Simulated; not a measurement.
# K2I2F8, PBE: a self-consistent calculation at fixed positions

Program: an electronic-structure code (development build), plane waves with its own PAW datasets. The cell is a known structure type with other elements put in, then strained and with its atoms displaced. It was generated, and needn't be a real material.

## Input

Lengths are in Å, energies in eV and positions fractional. Keys for the starting density, mixing and convergence are left out.

```yaml
crystal:
  lattice:
    - [-0.090002, 6.864737, -0.042569]
    - [5.468782, -0.073013, 0.009828]
    - [2.678454, 3.43429, -6.259761]
  atoms:
    - { symbol: K, position: [0.223152, 0.227754, 0.560528] }
    - { symbol: K, position: [0.786144, 0.781196, 0.433195] }
    - { symbol: I, position: [0.497537, 0.00132, 0.007385] }
    - { symbol: I, position: [0.008052, 0.515026, 0.998145] }
    - { symbol: F, position: [0.336092, 0.852603, 0.320298] }
    - { symbol: F, position: [0.655965, 0.15889, 0.688704] }
    - { symbol: F, position: [0.307256, 0.607895, 0.77343] }
    - { symbol: F, position: [0.919669, 0.619316, 0.780376] }
    - { symbol: F, position: [0.696654, 0.399756, 0.227011] }
    - { symbol: F, position: [0.084585, 0.396071, 0.213798] }
    - { symbol: F, position: [0.770642, 0.005461, 0.996674] }
    - { symbol: F, position: [0.214775, 0.001628, 0.010868] }
kpoints:
  mp_grid: { grid: [3, 4, 3], shift: [0.5, 0.0, 0.5] }
magnetization:
  spin_polarized: false
scf:
  occupations: { method: fermi_dirac }
  lower_state_search: "off"
hamiltonian:
  pseudopotentials: { kind: paw }
  xc: pbe
basis:
  ecutwfc: 420
```

## Result

- Free energy: -24566.9285 eV per cell, -2047.2440 eV per atom (its zero depends on the PAW datasets)
- Energy extrapolated to zero smearing: -24566.9285 eV per cell
- Valence electrons: 108
- k-points at the start of the run: 19
- Spin: not polarised

Electrons near each atom are the smooth valence density's integral over a sphere (radii in Å: K 1.40, I 1.40, F 0.96). The spheres may overlap, only waves up to 11 Å⁻¹ are summed, and the values aren't ionic charges.

| Atom | Electrons |
|---|---|
| K 1 | 7.76 |
| K 2 | 7.76 |
| I 3 | 15.75 |
| I 4 | 15.86 |
| F 5 | 6.73 |
| F 6 | 6.71 |
| F 7 | 6.77 |
| F 8 | 6.75 |
| F 9 | 6.74 |
| F 10 | 6.79 |
| F 11 | 6.80 |
| F 12 | 6.76 |

Long-wave Fourier components of the smooth valence density, as its integral over the cell times exp(-iG·r), in electrons:

| h k l | d, Å | Re | Im |
|---|---|---|---|
| 0 0 1 | 6.243 | 28.1 | -0.87 |
| 1 0 1 | 6.045 | 4.94 | -0.27 |
| 1 0 0 | 5.983 | 5.07 | -1.18 |
| 0 1 0 | 5.014 | 2.51 | 1.23 |
| 0 1 1 | 5.002 | 3.32 | -0.15 |
| 1 -1 0 | 4.332 | -30.8 | -1.77 |
| 1 1 1 | 4.222 | -32.5 | 2.44 |
| 1 0 2 | 3.578 | 1.47 | -0.29 |
| 1 -1 1 | 3.577 | -29.1 | 0.01 |
| 1 -1 -1 | 3.542 | -26.1 | -0.30 |
| 1 0 -1 | 3.539 | 4.09 | -0.45 |
| 1 1 2 | 3.506 | -27.9 | 2.25 |
| 1 1 0 | 3.489 | -27.4 | 2.44 |
| 2 0 1 | 3.431 | 16.8 | -1.76 |

This state isn't known to be the ground state.
